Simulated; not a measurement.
# CdTlSe2, a composed functional: a self-consistent calculation at fixed positions

Program: an electronic-structure code (development build), plane waves with its own PAW datasets. The cell is a known structure type with other elements put in, at an estimated volume, with no exact symmetry. It was generated, and needn't be a real material.

## Input

Lengths are in Å, energies in eV and positions fractional. Keys for the starting density, mixing and convergence are left out.

```yaml
crystal:
  lattice:
    - [1.91018133, 3.30566248, 0.01015557]
    - [-1.93133581, 3.31787586, 0.00826461]
    - [0.00353316, 0.01986823, 7.19863195]
  atoms:
    - { symbol: Cd, position: [0.068657, 0.991756, 0.003568] }
    - { symbol: Tl, position: [0.046985, 0.963444, 0.49791] }
    - { symbol: Se, position: [0.355852, 0.340688, 0.256649] }
    - { symbol: Se, position: [0.669416, 0.678895, 0.763557] }
kpoints:
  mp_grid: { grid: [5, 5, 3], shift: [0.0, 0.0, 0.5] }
magnetization:
  spin_polarized: false
scf:
  occupations: { method: fermi_dirac }
  lower_state_search: "off"
hamiltonian:
  pseudopotentials: { kind: paw }
  xc: { exchange: b88, correlation: lda }
basis:
  ecutwfc: 420
```

## Result

- Free energy: -30948.0850 eV per cell, -7737.0213 eV per atom (its zero depends on the PAW datasets)
- Energy extrapolated to zero smearing: -30948.0662 eV per cell
- Valence electrons: 65
- k-points at the start of the run: 38
- Spin: not polarised

Electrons near each atom are the smooth valence density's integral over a sphere (radii in Å: Cd 1.40, Tl 1.40, Se 1.40). The spheres may overlap, only waves up to 11 Å⁻¹ are summed, and the values aren't ionic charges.

| Atom | Electrons |
|---|---|
| Cd 1 | 18.68 |
| Tl 2 | 11.34 |
| Se 3 | 15.14 |
| Se 4 | 15.12 |

Long-wave Fourier components of the smooth valence density, as its integral over the cell times exp(-iG·r), in electrons:

| h k l | d, Å | Re | Im |
|---|---|---|---|
| 0 0 1 | 7.199 | 7.65 | -0.58 |
| 0 0 2 | 3.599 | -1.05 | 2.63 |
| 0 1 0 | 3.332 | 10.5 | 3.17 |
| 1 0 0 | 3.314 | 7.51 | -7.18 |
| 1 1 0 | 3.312 | 10.4 | -4.31 |
| 0 1 1 | 3.026 | -12.6 | 1.17 |
| 0 1 -1 | 3.022 | 25.6 | -0.46 |
| 1 1 1 | 3.015 | 24.3 | -8.83 |
| 1 0 1 | 3.014 | -12.9 | -1.36 |
| 1 0 -1 | 3.006 | 23.7 | -3.54 |
| 1 1 -1 | 3.002 | -13.9 | -2.65 |
| 0 1 2 | 2.447 | 25.0 | -0.11 |
| 1 1 2 | 2.444 | 24.8 | -7.43 |
| 0 1 -2 | 2.443 | 26.5 | 2.85 |

This state isn't known to be the ground state.
